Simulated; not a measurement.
# Hf4Mn4F4, r2SCAN: a self-consistent calculation at fixed positions

Program: an electronic-structure code (development build), plane waves with its own PAW datasets. The cell is a known structure type with other elements put in, at an estimated volume. It was generated, and needn't be a real material.

## Input

Lengths are in Å, energies in eV and positions fractional. Keys for the starting density, mixing and convergence are left out.

```yaml
crystal:
  lattice:
    - [7.28545174, 0.0, 0.0]
    - [0.0, 3.64272587, 0.0]
    - [0.0, 0.0, 6.23192566]
  atoms:
    - { symbol: Hf, position: [0.125, 0.25, 0.1704] }
    - { symbol: Hf, position: [0.625, 0.25, 0.1704] }
    - { symbol: Hf, position: [0.375, 0.75, 0.8296] }
    - { symbol: Hf, position: [0.875, 0.75, 0.8296] }
    - { symbol: Mn, position: [0.125, 0.25, 0.6522] }
    - { symbol: Mn, position: [0.625, 0.25, 0.6522] }
    - { symbol: Mn, position: [0.375, 0.75, 0.3478] }
    - { symbol: Mn, position: [0.875, 0.75, 0.3478] }
    - { symbol: F, position: [0.375, 0.25, 0.0] }
    - { symbol: F, position: [0.875, 0.25, 0.0] }
    - { symbol: F, position: [0.125, 0.75, 0.0] }
    - { symbol: F, position: [0.625, 0.75, 0.0] }
kpoints:
  mp_grid: { grid: [3, 5, 3], shift: [0.0, 0.0, 0.0] }
magnetization:
  spin_polarized: true
scf:
  occupations: { method: fermi_dirac }
hamiltonian:
  pseudopotentials: { kind: paw }
  xc: r2scan
basis:
  ecutwfc: 500
```

## Result

- Free energy: -81781.9041 eV per cell, -6815.1587 eV per atom (its zero depends on the PAW datasets)
- Energy extrapolated to zero smearing: -81781.7457 eV per cell
- Valence electrons: 192
- k-points at the start of the run: 12
- Spin: collinear
- Total spin moment of the cell: about 12.8 μB

Electrons near each atom are the smooth valence density's integral over a sphere (radii in Å: Hf 1.40, Mn 1.40, F 0.96). The spheres may overlap, only waves up to 11 Å⁻¹ are summed, and the values aren't ionic charges. The spin moments are the program's own, from other spheres that don't overlap.

| Atom | Electrons | Spin moment, μB |
|---|---|---|
| Hf 1 | 24.36 | -0.20 |
| Hf 2 | 24.36 | -0.20 |
| Hf 3 | 24.36 | -0.20 |
| Hf 4 | 24.36 | -0.20 |
| Mn 5 | 14.29 | 3.67 |
| Mn 6 | 14.29 | 3.67 |
| Mn 7 | 14.29 | 3.67 |
| Mn 8 | 14.29 | 3.67 |
| F 9 | 6.95 | 0.00 |
| F 10 | 6.95 | 0.00 |
| F 11 | 6.95 | 0.00 |
| F 12 | 6.95 | 0.00 |

Long-wave Fourier components of the smooth valence density, as its integral over the cell times exp(-iG·r), in electrons:

| h k l | d, Å | Re | Im |
|---|---|---|---|
| 0 0 1 | 6.232 | 39.0 | 0.00 |
| 0 1 1 | 3.145 | -28.0 | 0.00 |
| 0 1 -1 | 3.145 | 28.0 | 0.00 |
| 2 0 1 | 3.145 | -28.0 | 0.00 |
| 2 0 -1 | 3.145 | 28.0 | 0.00 |
| 0 0 2 | 3.116 | -31.6 | 0.00 |
| 2 1 0 | 2.576 | -79.7 | 0.00 |
| 2 -1 0 | 2.576 | 79.7 | 0.00 |
| 2 1 1 | 2.381 | 10.6 | 0.00 |
| 2 1 -1 | 2.381 | 10.6 | 0.00 |
| 2 -1 1 | 2.381 | -10.6 | 0.00 |
| 2 -1 -1 | 2.381 | -10.6 | 0.00 |
| 0 1 2 | 2.368 | -81.7 | 0.00 |
| 0 1 -2 | 2.368 | 81.7 | 0.00 |

This state isn't known to be the ground state.
